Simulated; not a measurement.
# FeF3, PBE +U: a self-consistent calculation at fixed positions

Program: an electronic-structure code (development build), plane waves with its own PAW datasets. The cell is a known structure type with other elements put in, at an estimated volume. It was generated, and needn't be a real material.

## Input

Lengths are in Å, energies in eV and positions fractional. Keys for the starting density, mixing and convergence are left out.

```yaml
crystal:
  lattice:
    - [3.85448885, 0.0, 0.0]
    - [0.0, 3.85448885, 0.0]
    - [0.0, 0.0, 3.85448885]
  atoms:
    - { symbol: Fe, position: [0.0, 0.0, 0.0], spin: 5.0 }
    - { symbol: F, position: [0.5, 0.0, 0.0] }
    - { symbol: F, position: [0.0, 0.5, 0.0] }
    - { symbol: F, position: [0.0, 0.0, 0.5] }
kpoints:
  mp_grid: { grid: [5, 5, 5], shift: [0.0, 0.0, 0.0] }
magnetization:
  spin_polarized: true
scf:
  occupations: { method: fermi_dirac, width: 0.0285 }
hamiltonian:
  pseudopotentials: { kind: paw }
  xc: pbe
  hubbard:
    projectors: all-electron-ortho-atomic
    sites: [{ species: Fe, l: d, u_eff: 5.32 }]
basis:
  ecutwfc: 420
```

## Result

- Free energy: -6904.0607 eV per cell, -1726.0152 eV per atom (its zero depends on the PAW datasets)
- Energy extrapolated to zero smearing: -6904.0607 eV per cell
- Valence electrons: 37
- k-points at the start of the run: 10
- Spin: collinear
- Total spin moment of the cell: about 5.0 μB

Electrons near each atom are the smooth valence density's integral over a sphere (radii in Å: Fe 1.40, F 0.96). The spheres may overlap, only waves up to 11 Å⁻¹ are summed, and the values aren't ionic charges. The spin moments are the program's own, from other spheres that don't overlap.

| Atom | Electrons | Spin moment, μB |
|---|---|---|
| Fe 1 | 15.91 | 4.11 |
| F 2 | 6.76 | 0.15 |
| F 3 | 6.76 | 0.15 |
| F 4 | 6.76 | 0.15 |

Eigenvalues of the Hubbard occupation matrices (spin up; spin down):

- Fe 1 3d: 0.99 0.99 0.99 0.99 0.99; 0.08 0.08 0.08 0.17 0.17

Long-wave Fourier components of the smooth valence density, as its integral over the cell times exp(-iG·r), in electrons:

| h k l | d, Å | Re | Im |
|---|---|---|---|
| 0 0 1 | 3.854 | 18.4 | 0.00 |
| 0 1 0 | 3.854 | 18.4 | 0.00 |
| 1 0 0 | 3.854 | 18.4 | 0.00 |
| 0 1 1 | 2.725 | 5.22 | 0.00 |
| 0 1 -1 | 2.725 | 5.22 | 0.00 |
| 1 0 1 | 2.725 | 5.22 | 0.00 |
| 1 0 -1 | 2.725 | 5.22 | 0.00 |
| 1 1 0 | 2.725 | 5.22 | 0.00 |
| 1 -1 0 | 2.725 | 5.22 | 0.00 |
| 1 1 1 | 2.225 | -4.23 | 0.00 |
| 1 1 -1 | 2.225 | -4.23 | 0.00 |
| 1 -1 1 | 2.225 | -4.23 | 0.00 |
| 1 -1 -1 | 2.225 | -4.23 | 0.00 |
| 0 0 2 | 1.927 | 19.6 | 0.00 |

This state isn't known to be the ground state.
